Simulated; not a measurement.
# PdCs2I6, PBE: a self-consistent calculation at fixed positions

Program: an electronic-structure code (development build), plane waves with its own PAW datasets. The cell is strained, with displaced atoms. It was generated, and needn't be a real material.

## Input

Lengths are in Å, energies in eV and positions fractional. Keys for the starting density, mixing and convergence are left out.

```yaml
crystal:
  lattice:
    - [-4.370577, 4.390901, 4.5669]
    - [4.380286, -4.39538, 4.580699]
    - [4.386324, 4.411127, -4.571256]
  atoms:
    - { symbol: Pd, position: [0.994346, 0.997291, 0.043908] }
    - { symbol: Cs, position: [0.753741, 0.219507, 0.486617] }
    - { symbol: Cs, position: [0.281787, 0.759408, 0.515199] }
    - { symbol: I, position: [0.804079, 0.829046, 0.570746] }
    - { symbol: I, position: [0.790385, 0.198119, 0.985159] }
    - { symbol: I, position: [0.265398, 0.22574, 0.425768] }
    - { symbol: I, position: [0.233323, 0.8003, 0.037222] }
    - { symbol: I, position: [0.612407, 0.611601, 0.966384] }
    - { symbol: I, position: [0.330871, 0.336286, 0.021491] }
kpoints:
  mp_grid: { grid: [3, 3, 3], shift: [0.0, 0.5, 0.5] }
magnetization:
  spin_polarized: false
scf:
  occupations: { method: fermi_dirac }
  lower_state_search: "off"
hamiltonian:
  pseudopotentials: { kind: paw }
  xc: pbe
basis:
  ecutwfc: 420
```

## Result

- Free energy: -63397.6540 eV per cell, -7044.1838 eV per atom (its zero depends on the PAW datasets)
- Energy extrapolated to zero smearing: -63397.6428 eV per cell
- Valence electrons: 138
- k-points at the start of the run: 14
- Spin: not polarised

Electrons near each atom are the smooth valence density's integral over a sphere (radii in Å: Pd 1.40, Cs 1.40, I 1.40). The spheres may overlap, only waves up to 11 Å⁻¹ are summed, and the values aren't ionic charges.

| Atom | Electrons |
|---|---|
| Pd 1 | 17.31 |
| Cs 2 | 6.70 |
| Cs 3 | 6.68 |
| I 4 | 15.09 |
| I 5 | 15.14 |
| I 6 | 15.17 |
| I 7 | 15.10 |
| I 8 | 15.01 |
| I 9 | 15.00 |

Long-wave Fourier components of the smooth valence density, as its integral over the cell times exp(-iG·r), in electrons:

| h k l | d, Å | Re | Im |
|---|---|---|---|
| 0 1 -1 | 6.346 | 8.47 | 2.27 |
| 1 0 0 | 6.340 | 5.26 | -3.77 |
| 0 1 0 | 6.336 | 17.6 | -4.31 |
| 1 0 -1 | 6.322 | 20.4 | 0.55 |
| 0 0 1 | 6.223 | 33.8 | -5.55 |
| 1 -1 0 | 6.200 | 35.5 | 3.82 |
| 1 1 -1 | 4.574 | 45.5 | -7.89 |
| 1 -1 1 | 4.401 | -0.15 | 0.37 |
| 1 -1 -1 | 4.383 | 8.00 | 3.16 |
| 1 1 0 | 3.687 | 21.1 | 5.38 |
| 0 2 -1 | 3.685 | 14.3 | -6.72 |
| 1 1 -2 | 3.684 | 11.6 | 14.3 |
| 2 0 -1 | 3.677 | 12.9 | -8.29 |
| 1 0 1 | 3.618 | -15.0 | -4.48 |

This state isn't known to be the ground state.
